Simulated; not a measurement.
# S4Na6Au2, revPBE: a self-consistent calculation at fixed positions

Program: an electronic-structure code (development build), plane waves with its own PAW datasets. The cell matches entry 1510251 of the Crystallography Open Database, at 1.019 times its volume per atom.

## Input

Lengths are in Å, energies in eV and positions fractional. Keys for the starting density, mixing and convergence are left out.

```yaml
crystal:
  lattice:
    - [3.835015, 2.214146, 5.591616]
    - [-3.835015, 2.214146, 5.591616]
    - [0.0, -4.428293, 5.591616]
  atoms:
    - { symbol: S, position: [0.138, 0.138, 0.138] }
    - { symbol: S, position: [0.362, 0.362, 0.362] }
    - { symbol: S, position: [0.862, 0.862, 0.862] }
    - { symbol: S, position: [0.638, 0.638, 0.638] }
    - { symbol: Na, position: [0.97, 0.53, 0.25] }
    - { symbol: Na, position: [0.25, 0.97, 0.53] }
    - { symbol: Na, position: [0.53, 0.25, 0.97] }
    - { symbol: Na, position: [0.03, 0.47, 0.75] }
    - { symbol: Na, position: [0.75, 0.03, 0.47] }
    - { symbol: Na, position: [0.47, 0.75, 0.03] }
    - { symbol: Au, position: [0.0, 0.0, 0.0] }
    - { symbol: Au, position: [0.5, 0.5, 0.5] }
kpoints:
  mp_grid: { grid: [3, 3, 3], shift: [0.5, 0.5, 0.5] }
magnetization:
  spin_polarized: false
scf:
  occupations: { method: fermi_dirac }
  lower_state_search: "off"
hamiltonian:
  pseudopotentials: { kind: paw }
  xc: revpbe
basis:
  ecutwfc: 420
```

## Result

- Free energy: -38878.4313 eV per cell, -3239.8693 eV per atom (its zero depends on the PAW datasets)
- Energy extrapolated to zero smearing: -38878.4313 eV per cell
- Valence electrons: 116
- k-points at the start of the run: 6
- Spin: not polarised

Electrons near each atom are the smooth valence density's integral over a sphere (radii in Å: S 1.32, Na 1.40, Au 1.40). The spheres may overlap, only waves up to 11 Å⁻¹ are summed, and the values aren't ionic charges.

| Atom | Electrons |
|---|---|
| S 1 | 5.40 |
| S 2 | 5.40 |
| S 3 | 5.40 |
| S 4 | 5.40 |
| Na 5 | 8.26 |
| Na 6 | 8.26 |
| Na 7 | 8.26 |
| Na 8 | 8.26 |
| Na 9 | 8.26 |
| Na 10 | 8.26 |
| Au 11 | 18.00 |
| Au 12 | 18.00 |

Long-wave Fourier components of the smooth valence density, as its integral over the cell times exp(-iG·r), in electrons:

| h k l | d, Å | Re | Im |
|---|---|---|---|
| 0 1 1 | 5.207 | 19.1 | 0.00 |
| 1 0 1 | 5.207 | 19.1 | 0.00 |
| 1 1 0 | 5.207 | 19.1 | 0.00 |
| 1 -1 0 | 3.835 | 24.0 | 0.00 |
| 0 1 -1 | 3.835 | 24.0 | 0.00 |
| 1 0 -1 | 3.835 | 24.0 | 0.00 |
| 1 2 1 | 3.546 | 22.3 | 0.00 |
| 2 1 1 | 3.546 | 22.3 | 0.00 |
| 1 1 2 | 3.546 | 22.3 | 0.00 |
| 0 2 1 | 3.163 | -31.7 | 0.00 |
| 2 1 0 | 3.163 | -31.7 | 0.00 |
| 0 1 2 | 3.163 | 31.7 | 0.00 |
| 1 2 0 | 3.163 | 31.7 | 0.00 |
| 2 0 1 | 3.163 | 31.7 | 0.00 |

This state isn't known to be the ground state.
